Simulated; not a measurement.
# VO3La, PBE +U: a self-consistent calculation at fixed positions

Program: an electronic-structure code (development build), plane waves with its own PAW datasets. The cell is a known structure type with other elements put in, at an estimated volume. It was generated, and needn't be a real material.

## Input

Lengths are in Å, energies in eV and positions fractional. Keys for the starting density, mixing and convergence are left out.

```yaml
crystal:
  lattice:
    - [4.06576409, 0.0, 0.0]
    - [0.0, 4.06576409, 0.0]
    - [0.0, 0.0, 4.06576409]
  atoms:
    - { symbol: V, position: [0.0, 0.0, 0.0], spin: 2.0 }
    - { symbol: O, position: [0.5, 0.0, 0.0] }
    - { symbol: O, position: [0.0, 0.5, 0.0] }
    - { symbol: O, position: [0.0, 0.0, 0.5] }
    - { symbol: La, position: [0.5, 0.5, 0.5] }
kpoints:
  mp_grid: { grid: [5, 5, 5], shift: [0.0, 0.0, 0.0] }
magnetization:
  spin_polarized: true
scf:
  occupations: { method: fermi_dirac }
hamiltonian:
  pseudopotentials: { kind: paw }
  xc: pbe
  hubbard:
    projectors: all-electron-ortho-atomic
    sites: [{ species: V, l: d, u_eff: 6.61 }]
basis:
  ecutwfc: 420
```

## Result

- Free energy: -10867.3539 eV per cell, -2173.4708 eV per atom (its zero depends on the PAW datasets)
- Energy extrapolated to zero smearing: -10867.3539 eV per cell
- Valence electrons: 42
- k-points at the start of the run: 63 (the crystal's symmetry wasn't imposed)
- Spin: collinear
- Total spin moment of the cell: about 2.0 μB

Electrons near each atom are the smooth valence density's integral over a sphere (radii in Å: V 1.40, O 0.95, La 1.40). The spheres may overlap, only waves up to 11 Å⁻¹ are summed, and the values aren't ionic charges. The spin moments are the program's own, from other spheres that don't overlap.

| Atom | Electrons | Spin moment, μB |
|---|---|---|
| V 1 | 12.58 | 1.57 |
| O 2 | 5.69 | 0.00 |
| O 3 | 5.69 | 0.00 |
| O 4 | 5.69 | 0.00 |
| La 5 | 8.00 | 0.01 |

Eigenvalues of the Hubbard occupation matrices (spin up; spin down):

- V 1 3d: 0.10 0.23 0.23 0.99 0.99; 0.06 0.06 0.07 0.19 0.19

Long-wave Fourier components of the smooth valence density, as the integral over the cell of the density times exp(-iG·r), in electrons:

| h k l | d, Å | Re | Im |
|---|---|---|---|
| 0 0 1 | 4.066 | 9.05 | 0.00 |
| 0 1 0 | 4.066 | 9.05 | 0.00 |
| 1 0 0 | 4.066 | 9.05 | 0.00 |
| 0 1 1 | 2.875 | 7.27 | 0.00 |
| 0 1 -1 | 2.875 | 7.17 | 0.00 |
| 1 0 1 | 2.875 | 7.27 | 0.00 |
| 1 0 -1 | 2.875 | 7.17 | 0.00 |
| 1 1 0 | 2.875 | 7.27 | 0.00 |
| 1 -1 0 | 2.875 | 7.17 | 0.00 |
| 1 1 1 | 2.347 | -6.68 | 0.00 |
| 1 1 -1 | 2.347 | -6.77 | 0.00 |
| 1 -1 1 | 2.347 | -6.77 | 0.00 |
| 1 -1 -1 | 2.347 | -6.77 | 0.00 |
| 0 0 2 | 2.033 | 16.6 | 0.00 |

This state isn't known to be the ground state.
